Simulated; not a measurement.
# BaTiO3, PBE: a self-consistent calculation at fixed positions

Program: an electronic-structure code (development build), plane waves with its own PAW datasets. The cell is a known structure type with other elements put in, at an estimated volume. It was generated, and needn't be a real material.

## Input

Lengths are in Å, energies in eV and positions fractional. Keys for the starting density, mixing and convergence are left out.

```yaml
crystal:
  lattice:
    - [4.06756548, 0.0, 0.0]
    - [0.0, 4.06756548, 0.0]
    - [0.0, 0.0, 4.25574072]
  atoms:
    - { symbol: Ba, position: [0.0, 0.0, 0.0] }
    - { symbol: Ti, position: [0.5, 0.5, 0.5325] }
    - { symbol: O, position: [0.5, 0.5, 0.096] }
    - { symbol: O, position: [0.5, 0.0, 0.596] }
    - { symbol: O, position: [0.0, 0.5, 0.596] }
kpoints:
  mp_grid: { grid: [5, 5, 4], shift: [0.0, 0.0, 0.5] }
magnetization:
  spin_polarized: false
scf:
  occupations: { method: fermi_dirac }
  lower_state_search: "off"
hamiltonian:
  pseudopotentials: { kind: paw }
  xc: pbe
basis:
  ecutwfc: 420
```

## Result

- Free energy: -10159.3977 eV per cell, -2031.8795 eV per atom (its zero depends on the PAW datasets)
- Energy extrapolated to zero smearing: -10159.3977 eV per cell
- Valence electrons: 40
- k-points at the start of the run: 12
- Spin: not polarised

Electrons near each atom are the smooth valence density's integral over a sphere (radii in Å: Ba 1.40, Ti 1.40, O 0.95). The spheres may overlap, only waves up to 11 Å⁻¹ are summed, and the values aren't ionic charges.

| Atom | Electrons |
|---|---|
| Ba 1 | 7.43 |
| Ti 2 | 11.46 |
| O 3 | 5.66 |
| O 4 | 5.67 |
| O 5 | 5.67 |

Long-wave Fourier components of the smooth valence density, as its integral over the cell times exp(-iG·r), in electrons:

| h k l | d, Å | Re | Im |
|---|---|---|---|
| 0 0 1 | 4.256 | -7.45 | 4.79 |
| 0 1 0 | 4.068 | -8.52 | 0.00 |
| 1 0 0 | 4.068 | -8.52 | 0.00 |
| 0 1 1 | 2.941 | 6.55 | 1.15 |
| 0 1 -1 | 2.941 | 6.55 | -1.15 |
| 1 0 1 | 2.941 | 6.55 | 1.15 |
| 1 0 -1 | 2.941 | 6.55 | -1.15 |
| 1 1 0 | 2.876 | 5.66 | 0.00 |
| 1 -1 0 | 2.876 | 5.66 | 0.00 |
| 1 1 1 | 2.383 | 5.49 | -5.23 |
| 1 1 -1 | 2.383 | 5.49 | 5.23 |
| 1 -1 1 | 2.383 | 5.49 | -5.23 |
| 1 -1 -1 | 2.383 | 5.49 | 5.23 |
| 0 0 2 | 2.128 | 9.48 | -11.3 |

This state isn't known to be the ground state.
